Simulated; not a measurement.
# Zr2Te2Ge2, a composed functional: a self-consistent calculation at fixed positions

Program: an electronic-structure code (development build), plane waves with its own PAW datasets. The cell is strained, with displaced atoms. It was generated, and needn't be a real material.

## Input

Lengths are in Å, energies in eV and positions fractional. Keys for the starting density, mixing and convergence are left out.

```yaml
crystal:
  lattice:
    - [3.780191, -0.097592, -0.033712]
    - [-0.097592, 3.803755, 0.049248]
    - [-0.075698, 0.110583, 8.371378]
  atoms:
    - { symbol: Zr, position: [0.986634, 0.502711, 0.246287] }
    - { symbol: Zr, position: [0.498472, 0.0025, 0.757385] }
    - { symbol: Te, position: [0.005662, 0.498583, 0.621555] }
    - { symbol: Te, position: [0.495133, 0.003555, 0.380006] }
    - { symbol: Ge, position: [0.999919, 0.001099, 0.997469] }
    - { symbol: Ge, position: [0.510858, 0.503834, 0.994891] }
kpoints:
  mp_grid: { grid: [5, 5, 2], shift: [0.5, 0.5, 0.5] }
magnetization:
  spin_polarized: false
scf:
  occupations: { method: cold, width: 0.0967 }
  lower_state_search: "off"
hamiltonian:
  pseudopotentials: { kind: paw }
  xc:
    exchange: { pbe: { weight: 1.0, kappa: 0.863, mu: 0.2579 } }
    correlation: lda
basis:
  ecutwfc: 420
```

## Result

- Free energy: -31356.9137 eV per cell, -5226.1523 eV per atom (its zero depends on the PAW datasets)
- Energy extrapolated to zero smearing: -31356.9119 eV per cell
- Valence electrons: 84
- k-points at the start of the run: 25
- Spin: not polarised

Electrons near each atom are the smooth valence density's integral over a sphere (radii in Å: Zr 1.40, Te 1.40, Ge 1.40). The spheres may overlap, only waves up to 11 Å⁻¹ are summed, and the values aren't ionic charges.

| Atom | Electrons |
|---|---|
| Zr 1 | 10.17 |
| Zr 2 | 10.23 |
| Te 3 | 14.43 |
| Te 4 | 14.44 |
| Ge 5 | 13.28 |
| Ge 6 | 13.29 |

Long-wave Fourier components of the smooth valence density, as its integral over the cell times exp(-iG·r), in electrons:

| h k l | d, Å | Re | Im |
|---|---|---|---|
| 0 0 1 | 8.368 | 5.78 | 0.73 |
| 0 0 2 | 4.184 | 7.79 | 1.45 |
| 0 1 0 | 3.799 | 0.01 | -0.16 |
| 1 0 0 | 3.776 | -0.01 | 0.57 |
| 0 1 1 | 3.493 | 0.23 | -0.42 |
| 1 0 -1 | 3.464 | -0.74 | 0.69 |
| 0 1 -1 | 3.427 | -0.02 | 1.34 |
| 1 0 1 | 3.420 | 0.60 | 1.84 |
| 0 1 2 | 2.849 | 0.33 | 18.7 |
| 1 0 -2 | 2.827 | -0.07 | 19.2 |
| 0 0 3 | 2.789 | 28.8 | 1.20 |
| 1 0 2 | 2.780 | -0.18 | -18.5 |
| 0 1 -2 | 2.778 | 0.08 | -18.0 |
| 1 -1 0 | 2.749 | -9.63 | -1.10 |

This state isn't known to be the ground state.
